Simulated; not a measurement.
# Ni4Nb4C8, r2SCAN: a self-consistent calculation at fixed positions

Program: an electronic-structure code (development build), plane waves with its own PAW datasets. The cell is a known structure type with other elements put in, at an estimated volume. It was generated, and needn't be a real material.

## Input

Lengths are in Å, energies in eV and positions fractional. Keys for the starting density, mixing and convergence are left out.

```yaml
crystal:
  lattice:
    - [4.769721, 0.0, 0.0]
    - [0.0, 2.949035, 0.0]
    - [0.0, 0.0, 10.712713]
  atoms:
    - { symbol: Ni, position: [0.02032, 0.25, 0.41459] }
    - { symbol: Ni, position: [0.47968, 0.75, 0.91459] }
    - { symbol: Ni, position: [0.52032, 0.25, 0.08541] }
    - { symbol: Ni, position: [0.97968, 0.75, 0.58541] }
    - { symbol: Nb, position: [0.0151, 0.25, 0.17038] }
    - { symbol: Nb, position: [0.4849, 0.75, 0.67038] }
    - { symbol: Nb, position: [0.5151, 0.25, 0.32962] }
    - { symbol: Nb, position: [0.9849, 0.75, 0.82962] }
    - { symbol: C, position: [0.19015, 0.25, 0.96408] }
    - { symbol: C, position: [0.30985, 0.75, 0.46408] }
    - { symbol: C, position: [0.69015, 0.25, 0.53592] }
    - { symbol: C, position: [0.80985, 0.75, 0.03592] }
    - { symbol: C, position: [0.13828, 0.25, 0.69096] }
    - { symbol: C, position: [0.36172, 0.75, 0.19096] }
    - { symbol: C, position: [0.63828, 0.25, 0.80904] }
    - { symbol: C, position: [0.86172, 0.75, 0.30904] }
kpoints:
  mp_grid: { grid: [4, 6, 2], shift: [0.0, 0.0, 0.0] }
magnetization:
  spin_polarized: false
scf:
  occupations: { method: fermi_dirac }
  lower_state_search: "off"
hamiltonian:
  pseudopotentials: { kind: paw }
  xc: r2scan
basis:
  ecutwfc: 500
```

## Result

- Free energy: -43643.0840 eV per cell, -2727.6927 eV per atom (its zero depends on the PAW datasets)
- Energy extrapolated to zero smearing: -43642.9549 eV per cell
- Valence electrons: 156
- k-points at the start of the run: 24
- Spin: not polarised

Electrons near each atom are the smooth valence density's integral over a sphere (radii in Å: Ni 1.38, Nb 1.40, C 1.06). The spheres may overlap, only waves up to 11 Å⁻¹ are summed, and the values aren't ionic charges.

| Atom | Electrons |
|---|---|
| Ni 1 | 18.72 |
| Ni 2 | 18.72 |
| Ni 3 | 18.72 |
| Ni 4 | 18.72 |
| Nb 5 | 11.92 |
| Nb 6 | 11.92 |
| Nb 7 | 11.92 |
| Nb 8 | 11.92 |
| C 9 | 3.75 |
| C 10 | 3.75 |
| C 11 | 3.75 |
| C 12 | 3.75 |
| C 13 | 3.95 |
| C 14 | 3.95 |
| C 15 | 3.95 |
| C 16 | 3.95 |

Long-wave Fourier components of the smooth valence density, as its integral over the cell times exp(-iG·r), in electrons:

| h k l | d, Å | Re | Im |
|---|---|---|---|
| 0 0 2 | 5.356 | 10.9 | 0.00 |
| 1 0 1 | 4.357 | -33.7 | 0.00 |
| 1 0 -1 | 4.357 | -33.7 | 0.00 |
| 1 0 2 | 3.562 | 2.76 | 0.00 |
| 1 0 -2 | 3.562 | -2.76 | 0.00 |
| 1 0 3 | 2.859 | -15.8 | 0.00 |
| 1 0 -3 | 2.859 | -15.8 | 0.00 |
| 0 1 1 | 2.843 | -39.0 | 0.00 |
| 0 1 -1 | 2.843 | 39.0 | 0.00 |
| 0 0 4 | 2.678 | -32.1 | 0.00 |
| 2 0 0 | 2.385 | 59.7 | 0.00 |
| 1 0 4 | 2.335 | 16.6 | 0.00 |
| 1 0 -4 | 2.335 | -16.6 | 0.00 |
| 2 0 1 | 2.328 | -2.12 | 0.00 |

This state isn't known to be the ground state.
